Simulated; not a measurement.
# Li7Zn4Sn4Se16, a composed functional: a self-consistent calculation at fixed positions

Program: an electronic-structure code (development build), plane waves with its own PAW datasets. The cell is a crystal's, with a point defect. It was generated, and needn't be a real material. It carries a charge of +1 e.

## Input

Lengths are in Å, energies in eV and positions fractional. Keys for the starting density, mixing and convergence are left out.

```yaml
crystal:
  lattice:
    - [13.329878, 0.282395, 0.000791]
    - [0.148495, 6.557235, 0.036915]
    - [-0.006746, 0.043551, 8.582866]
  atoms:
    - { symbol: Li, position: [0.177741, 0.157908, 0.37017] }
    - { symbol: Li, position: [0.684483, 0.146522, 0.372521] }
    - { symbol: Li, position: [0.437951, 0.851261, 0.873842] }
    - { symbol: Li, position: [0.933082, 0.833358, 0.865886] }
    - { symbol: Li, position: [0.678198, 0.6467, 0.063737] }
    - { symbol: Li, position: [0.428102, 0.290568, 0.606968] }
    - { symbol: Li, position: [0.91477, 0.319362, 0.583872] }
    - { symbol: Zn, position: [0.175015, 0.652801, 0.626501] }
    - { symbol: Zn, position: [0.690399, 0.673492, 0.600346] }
    - { symbol: Zn, position: [0.428516, 0.301288, 0.11059] }
    - { symbol: Zn, position: [0.94385, 0.297475, 0.134544] }
    - { symbol: Sn, position: [0.418518, 0.845303, 0.351208] }
    - { symbol: Sn, position: [0.948234, 0.801498, 0.352433] }
    - { symbol: Sn, position: [0.193596, 0.196445, 0.856207] }
    - { symbol: Sn, position: [0.688345, 0.17624, 0.867977] }
    - { symbol: Se, position: [0.249946, 0.823895, 0.378624] }
    - { symbol: Se, position: [0.73993, 0.796066, 0.39057] }
    - { symbol: Se, position: [0.494437, 0.193876, 0.863676] }
    - { symbol: Se, position: [0.995346, 0.186544, 0.857914] }
    - { symbol: Se, position: [0.229928, 0.339938, 0.622722] }
    - { symbol: Se, position: [0.743724, 0.344233, 0.619491] }
    - { symbol: Se, position: [0.500505, 0.636372, 0.130394] }
    - { symbol: Se, position: [0.008476, 0.665735, 0.129938] }
    - { symbol: Se, position: [0.259615, 0.838048, 0.842193] }
    - { symbol: Se, position: [0.740957, 0.840557, 0.858095] }
    - { symbol: Se, position: [0.487934, 0.16673, 0.364861] }
    - { symbol: Se, position: [0.984382, 0.156042, 0.356333] }
    - { symbol: Se, position: [0.498588, 0.691545, 0.592854] }
    - { symbol: Se, position: [0.006279, 0.668446, 0.634043] }
    - { symbol: Se, position: [0.258038, 0.298254, 0.105442] }
    - { symbol: Se, position: [0.751307, 0.34372, 0.129034] }
kpoints:
  mp_grid: { grid: [2, 3, 2], shift: [0.5, 0.5, 0.0] }
magnetization:
  spin_polarized: false
scf:
  occupations: { method: cold, width: 0.013 }
  lower_state_search: "off"
hamiltonian:
  pseudopotentials: { kind: paw }
  xc:
    exchange: { pbe: { weight: 1.0, kappa: 1.016, mu: 0.1326 } }
    correlation: pbesol
total_charge: 1
basis:
  ecutwfc: 420
```

## Result

- Free energy: -125311.2038 eV per cell, -4042.2969 eV per atom (its zero depends on the PAW datasets)
- Energy extrapolated to zero smearing: -125311.2033 eV per cell
- Valence electrons: 380
- k-points at the start of the run: 6
- Spin: not polarised

Electrons near each atom are the smooth valence density's integral over a sphere (radii in Å: Li 1.40, Zn 1.40, Sn 1.40, Se 1.40). The spheres may overlap, only waves up to 11 Å⁻¹ are summed, and the values aren't ionic charges.

| Atom | Electrons |
|---|---|
| Li 1 | 2.78 |
| Li 2 | 2.77 |
| Li 3 | 2.81 |
| Li 4 | 2.78 |
| Li 5 | 3.06 |
| Li 6 | 2.80 |
| Li 7 | 2.90 |
| Zn 8 | 11.69 |
| Zn 9 | 11.79 |
| Zn 10 | 11.50 |
| Zn 11 | 11.43 |
| Sn 12 | 12.61 |
| Sn 13 | 12.45 |
| Sn 14 | 12.53 |
| Sn 15 | 12.43 |
| Se 16 | 15.18 |
| Se 17 | 15.20 |
| Se 18 | 15.10 |
| Se 19 | 14.97 |
| Se 20 | 15.43 |
| Se 21 | 15.19 |
| Se 22 | 15.04 |
| Se 23 | 15.18 |
| Se 24 | 15.00 |
| Se 25 | 15.25 |
| Se 26 | 15.20 |
| Se 27 | 15.34 |
| Se 28 | 15.01 |
| Se 29 | 15.10 |
| Se 30 | 15.12 |
| Se 31 | 15.03 |

Long-wave Fourier components of the smooth valence density, as the integral over the cell of the density times exp(-iG·r), in electrons:

| h k l | d, Å | Re | Im |
|---|---|---|---|
| 1 0 0 | 13.320 | -1.42 | -1.25 |
| 0 0 1 | 8.582 | -7.96 | 2.52 |
| 1 0 -1 | 7.218 | -5.10 | -2.85 |
| 1 0 1 | 7.211 | 0.33 | 1.94 |
| 2 0 0 | 6.660 | 0.45 | 2.30 |
| 0 1 0 | 6.552 | -0.77 | -6.14 |
| 1 1 0 | 5.984 | -8.00 | -6.23 |
| 1 -1 0 | 5.780 | 0.84 | -6.59 |
| 2 0 -1 | 5.264 | -37.6 | 48.8 |
| 2 0 1 | 5.259 | 45.9 | -36.8 |
| 0 1 1 | 5.235 | 5.13 | -55.1 |
| 0 1 -1 | 5.181 | -2.01 | -52.7 |
| 1 1 1 | 4.930 | -7.53 | -0.78 |
| 1 1 -1 | 4.888 | 8.44 | 11.0 |

This state isn't known to be the ground state.
